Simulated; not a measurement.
# Rb4Na4S4, a composed functional: a self-consistent calculation at fixed positions

Program: an electronic-structure code (development build), plane waves with its own PAW datasets. The cell is strained, with displaced atoms. It was generated, and needn't be a real material.

## Input

Lengths are in Å, energies in eV and positions fractional. Keys for the starting density, mixing and convergence are left out.

```yaml
crystal:
  lattice:
    - [9.549865, -0.156506, 0.042449]
    - [-0.078253, 4.715337, 0.003216]
    - [0.034165, 0.005177, 7.522451]
  atoms:
    - { symbol: Rb, position: [0.997256, 0.499417, 0.654978] }
    - { symbol: Rb, position: [0.499, 0.49983, 0.647479] }
    - { symbol: Rb, position: [0.239353, 0.006556, 0.352588] }
    - { symbol: Rb, position: [0.751228, 0.985112, 0.347229] }
    - { symbol: Na, position: [0.994285, 0.001219, 0.989796] }
    - { symbol: Na, position: [0.494732, 0.997238, 0.997384] }
    - { symbol: Na, position: [0.246069, 0.509878, 0.999197] }
    - { symbol: Na, position: [0.747885, 0.49307, 0.00043] }
    - { symbol: S, position: [0.993054, 0.48088, 0.207401] }
    - { symbol: S, position: [0.503825, 0.495234, 0.195449] }
    - { symbol: S, position: [0.259938, 0.008554, 0.796467] }
    - { symbol: S, position: [0.740087, 0.015985, 0.80193] }
kpoints:
  mp_grid: { grid: [2, 4, 3], shift: [0.0, 0.5, 0.5] }
magnetization:
  spin_polarized: false
scf:
  occupations: { method: fermi_dirac }
  lower_state_search: "off"
hamiltonian:
  pseudopotentials: { kind: paw }
  xc: { exchange: { rpbe: 0.18, rpw86: 0.82 }, correlation: pbesol }
basis:
  ecutwfc: 420
```

## Result

- Free energy: -22888.4169 eV per cell, -1907.3681 eV per atom (its zero depends on the PAW datasets)
- Energy extrapolated to zero smearing: -22888.4169 eV per cell
- Valence electrons: 96
- k-points at the start of the run: 12
- Spin: not polarised

Electrons near each atom are the smooth valence density's integral over a sphere (radii in Å: Rb 1.40, Na 1.40, S 1.32). The spheres may overlap, only waves up to 11 Å⁻¹ are summed, and the values aren't ionic charges.

| Atom | Electrons |
|---|---|
| Rb 1 | 7.45 |
| Rb 2 | 7.46 |
| Rb 3 | 7.45 |
| Rb 4 | 7.46 |
| Na 5 | 8.32 |
| Na 6 | 8.37 |
| Na 7 | 8.33 |
| Na 8 | 8.37 |
| S 9 | 5.28 |
| S 10 | 5.28 |
| S 11 | 5.29 |
| S 12 | 5.29 |

Long-wave Fourier components of the smooth valence density, as the integral over the cell of the density times exp(-iG·r), in electrons:

| h k l | d, Å | Re | Im |
|---|---|---|---|
| 1 0 0 | 9.546 | -0.07 | 0.54 |
| 0 0 1 | 7.522 | 22.3 | 0.73 |
| 1 0 1 | 5.934 | -0.01 | -0.14 |
| 1 0 -1 | 5.883 | -1.06 | 1.00 |
| 2 0 0 | 4.773 | 0.07 | 0.21 |
| 0 1 0 | 4.713 | 0.00 | -0.90 |
| 1 -1 0 | 4.283 | -0.36 | 0.19 |
| 1 1 0 | 4.172 | 0.12 | -0.89 |
| 2 0 1 | 4.047 | -0.65 | 3.95 |
| 2 0 -1 | 4.014 | 0.62 | -2.53 |
| 0 1 1 | 3.997 | 0.26 | -2.44 |
| 0 1 -1 | 3.991 | -0.29 | 1.82 |
| 0 0 2 | 3.761 | 9.61 | 1.31 |
| 1 -1 1 | 3.726 | -1.40 | -0.76 |

This state isn't known to be the ground state.
